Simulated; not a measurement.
# Hg2Cd2Br2S4, PBE: a self-consistent calculation at fixed positions

Program: an electronic-structure code (development build), plane waves with its own PAW datasets. The cell is a known structure type with other elements put in, at an estimated volume. It was generated, and needn't be a real material.

## Input

Lengths are in Å, energies in eV and positions fractional. Keys for the starting density, mixing and convergence are left out.

```yaml
crystal:
  lattice:
    - [0.0, 3.897646, 0.0]
    - [6.414112, -1.948823, 0.0]
    - [0.185562, 0.0, -9.577233]
  atoms:
    - { symbol: Hg, position: [0.28673, 0.57346, 0.31185] }
    - { symbol: Hg, position: [0.71327, 0.42654, 0.68815] }
    - { symbol: Cd, position: [0.0, 0.0, 0.0] }
    - { symbol: Cd, position: [0.0, 0.0, 0.5] }
    - { symbol: Br, position: [0.36487, 0.72974, 0.92411] }
    - { symbol: Br, position: [0.63513, 0.27026, 0.07589] }
    - { symbol: S, position: [0.35424, 0.70848, 0.54971] }
    - { symbol: S, position: [0.64576, 0.29152, 0.45029] }
    - { symbol: S, position: [0.91539, 0.83078, 0.25877] }
    - { symbol: S, position: [0.08461, 0.16922, 0.74123] }
kpoints:
  mp_grid: { grid: [5, 3, 2], shift: [0.5, 0.0, 0.5] }
magnetization:
  spin_polarized: false
scf:
  occupations: { method: gaussian, width: 0.0865 }
  lower_state_search: "off"
hamiltonian:
  pseudopotentials: { kind: paw }
  xc: pbe
basis:
  ecutwfc: 420
```

## Result

- Free energy: -53311.0482 eV per cell, -5331.1048 eV per atom (its zero depends on the PAW datasets)
- Energy extrapolated to zero smearing: -53311.0189 eV per cell
- Valence electrons: 118
- k-points at the start of the run: 15
- Spin: not polarised

Electrons near each atom are the smooth valence density's integral over a sphere (radii in Å: Hg 1.40, Cd 1.40, Br 1.40, S 1.32). The spheres may overlap, only waves up to 11 Å⁻¹ are summed, and the values aren't ionic charges.

| Atom | Electrons |
|---|---|
| Hg 1 | 18.51 |
| Hg 2 | 18.51 |
| Cd 3 | 18.66 |
| Cd 4 | 18.70 |
| Br 5 | 6.05 |
| Br 6 | 6.05 |
| S 7 | 5.20 |
| S 8 | 5.20 |
| S 9 | 5.23 |
| S 10 | 5.23 |

Long-wave Fourier components of the smooth valence density, as its integral over the cell times exp(-iG·r), in electrons:

| h k l | d, Å | Re | Im |
|---|---|---|---|
| 0 0 1 | 9.577 | -14.0 | 0.00 |
| 0 1 0 | 6.413 | 5.07 | 0.00 |
| 0 1 1 | 5.377 | 26.7 | 0.00 |
| 0 1 -1 | 5.282 | -2.15 | 0.00 |
| 0 0 2 | 4.789 | 14.4 | 0.00 |
| 0 1 2 | 3.873 | 31.5 | 0.00 |
| 0 1 -2 | 3.802 | 55.9 | 0.00 |
| 1 0 0 | 3.729 | 20.2 | 0.00 |
| 1 -1 0 | 3.729 | 20.2 | 0.00 |
| 1 0 1 | 3.482 | -16.0 | 0.00 |
| 1 -1 -1 | 3.482 | -16.0 | 0.00 |
| 1 0 -1 | 3.469 | 19.1 | 0.00 |
| 1 -1 1 | 3.469 | 19.1 | 0.00 |
| 0 2 0 | 3.207 | 29.5 | 0.00 |

This state isn't known to be the ground state.
